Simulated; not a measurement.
# Na2B2Se8, a composed functional: a self-consistent calculation at fixed positions

Program: an electronic-structure code (development build), plane waves with its own PAW datasets. The cell is a known structure type with other elements put in, then strained and with its atoms displaced. It was generated, and needn't be a real material.

## Input

Lengths are in Å, energies in eV and positions fractional. Keys for the starting density, mixing and convergence are left out.

```yaml
crystal:
  lattice:
    - [4.264443, 3.916303, -0.012783]
    - [4.243621, -3.89357, 0.007253]
    - [0.005494, 0.021731, -8.40603]
  atoms:
    - { symbol: Na, position: [0.671855, 0.403766, 0.737221] }
    - { symbol: Na, position: [0.374883, 0.644529, 0.259394] }
    - { symbol: B, position: [0.173837, 0.803374, 0.754019] }
    - { symbol: B, position: [0.83754, 0.186534, 0.243617] }
    - { symbol: Se, position: [0.317557, 0.711533, 0.900172] }
    - { symbol: Se, position: [0.710189, 0.232746, 0.429394] }
    - { symbol: Se, position: [0.688739, 0.261583, 0.079212] }
    - { symbol: Se, position: [0.296456, 0.712694, 0.579955] }
    - { symbol: Se, position: [0.177964, 0.149134, 0.737781] }
    - { symbol: Se, position: [0.784797, 0.876631, 0.239902] }
    - { symbol: Se, position: [0.14897, 0.209164, 0.246808] }
    - { symbol: Se, position: [0.881138, 0.797578, 0.717858] }
kpoints:
  mp_grid: { grid: [3, 3, 2], shift: [0.0, 0.5, 0.5] }
magnetization:
  spin_polarized: false
scf:
  occupations: { method: fermi_dirac }
  lower_state_search: "off"
hamiltonian:
  pseudopotentials: { kind: paw }
  xc: { exchange: { slater: 0.32, rpw86: 0.68 }, correlation: lyp }
basis:
  ecutwfc: 420
```

## Result

- Free energy: -46882.6047 eV per cell, -3906.8837 eV per atom (its zero depends on the PAW datasets)
- Energy extrapolated to zero smearing: -46882.4060 eV per cell
- Valence electrons: 152
- k-points at the start of the run: 9
- Spin: not polarised

Electrons near each atom are the smooth valence density's integral over a sphere (radii in Å: Na 1.40, B 1.15, Se 1.40). The spheres may overlap, only waves up to 11 Å⁻¹ are summed, and the values aren't ionic charges.

| Atom | Electrons |
|---|---|
| Na 1 | 8.36 |
| Na 2 | 8.30 |
| B 3 | 5.19 |
| B 4 | 4.70 |
| Se 5 | 15.57 |
| Se 6 | 15.30 |
| Se 7 | 15.37 |
| Se 8 | 15.39 |
| Se 9 | 14.93 |
| Se 10 | 15.17 |
| Se 11 | 15.15 |
| Se 12 | 15.31 |

Long-wave Fourier components of the smooth valence density, as its integral over the cell times exp(-iG·r), in electrons:

| h k l | d, Å | Re | Im |
|---|---|---|---|
| 0 0 1 | 8.406 | -5.27 | 2.12 |
| 1 0 0 | 5.769 | 2.28 | 0.81 |
| 0 1 0 | 5.738 | 10.3 | -0.61 |
| 1 0 1 | 4.767 | 17.9 | 5.08 |
| 1 0 -1 | 4.746 | -25.7 | -5.00 |
| 0 1 -1 | 4.746 | 23.3 | 4.44 |
| 0 1 1 | 4.733 | -27.2 | -8.45 |
| 1 1 0 | 4.254 | 41.5 | 2.15 |
| 0 0 2 | 4.203 | -42.8 | -8.96 |
| 1 -1 0 | 3.905 | -3.18 | 9.87 |
| 1 1 1 | 3.798 | 7.12 | 2.67 |
| 1 1 -1 | 3.794 | -8.96 | -7.46 |
| 1 -1 1 | 3.548 | 25.7 | 0.03 |
| 1 -1 -1 | 3.534 | -24.5 | -0.65 |

This state isn't known to be the ground state.
